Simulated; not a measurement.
# Cs3GaF6, PBEsol with spin-orbit coupling: a self-consistent calculation at fixed positions

Program: an electronic-structure code (development build), plane waves with its own PAW datasets. The cell is a known structure type with other elements put in, then strained and with its atoms displaced. It was generated, and needn't be a real material.

## Input

Lengths are in Å, energies in eV and positions fractional. Keys for the starting density, mixing and convergence are left out.

```yaml
crystal:
  lattice:
    - [0.084105, 4.613161, 4.589081]
    - [4.602017, 0.035336, 4.63785]
    - [4.59647, 4.656383, 0.040883]
  atoms:
    - { symbol: Cs, position: [0.227753, 0.265229, 0.258892] }
    - { symbol: Cs, position: [0.736442, 0.737034, 0.752243] }
    - { symbol: Cs, position: [0.992121, 0.013569, 0.018731] }
    - { symbol: Ga, position: [0.506864, 0.511657, 0.480737] }
    - { symbol: F, position: [0.331609, 0.703998, 0.281381] }
    - { symbol: F, position: [0.316108, 0.673282, 0.684798] }
    - { symbol: F, position: [0.721643, 0.262122, 0.69746] }
    - { symbol: F, position: [0.725112, 0.285324, 0.307055] }
    - { symbol: F, position: [0.292914, 0.295638, 0.713144] }
    - { symbol: F, position: [0.696001, 0.691363, 0.280549] }
kpoints:
  mp_grid: { grid: [4, 4, 4], shift: [0.5, 0.0, 0.0] }
magnetization:
  noncollinear: true
  spin_orbit: true
scf:
  occupations: { method: fermi_dirac, width: 0.0208 }
hamiltonian:
  pseudopotentials: { kind: paw_fr }
  xc: pbesol
basis:
  ecutwfc: 420
```

## Result

- Free energy: -25325.4689 eV per cell, -2532.5469 eV per atom (its zero depends on the PAW datasets)
- Energy extrapolated to zero smearing: -25325.4689 eV per cell
- Valence electrons: 82
- k-points at the start of the run: 32
- Spin: spinor wavefunctions, with every site's spin moment under 0.01 μB

Electrons near each atom are the smooth valence density's integral over a sphere (radii in Å: Cs 1.40, Ga 1.40, F 0.96). The spheres may overlap, only waves up to 11 Å⁻¹ are summed, and the values aren't ionic charges.

| Atom | Electrons |
|---|---|
| Cs 1 | 6.67 |
| Cs 2 | 6.68 |
| Cs 3 | 6.75 |
| Ga 4 | 14.97 |
| F 5 | 6.79 |
| F 6 | 6.82 |
| F 7 | 6.70 |
| F 8 | 6.75 |
| F 9 | 6.70 |
| F 10 | 6.82 |

Long-wave Fourier components of the smooth valence density, as its integral over the cell times exp(-iG·r), in electrons:

| h k l | d, Å | Re | Im |
|---|---|---|---|
| 1 1 1 | 5.361 | -20.6 | -1.61 |
| 0 1 0 | 5.306 | -17.2 | -0.81 |
| 0 0 1 | 5.297 | -16.3 | -2.37 |
| 1 0 0 | 5.231 | -16.7 | 1.90 |
| 1 0 1 | 4.617 | 20.3 | 0.03 |
| 1 1 0 | 4.592 | 20.4 | -4.08 |
| 0 1 1 | 4.556 | 21.2 | 1.38 |
| 1 1 2 | 3.271 | 14.2 | 0.72 |
| 1 2 1 | 3.267 | 14.4 | -2.16 |
| 0 1 -1 | 3.259 | 10.7 | -0.90 |
| 2 1 1 | 3.253 | 14.2 | -0.42 |
| 1 -1 0 | 3.215 | 12.4 | 6.51 |
| 1 0 -1 | 3.203 | 11.5 | -1.35 |
| 2 1 2 | 2.796 | -8.03 | -2.56 |

This state isn't known to be the ground state.
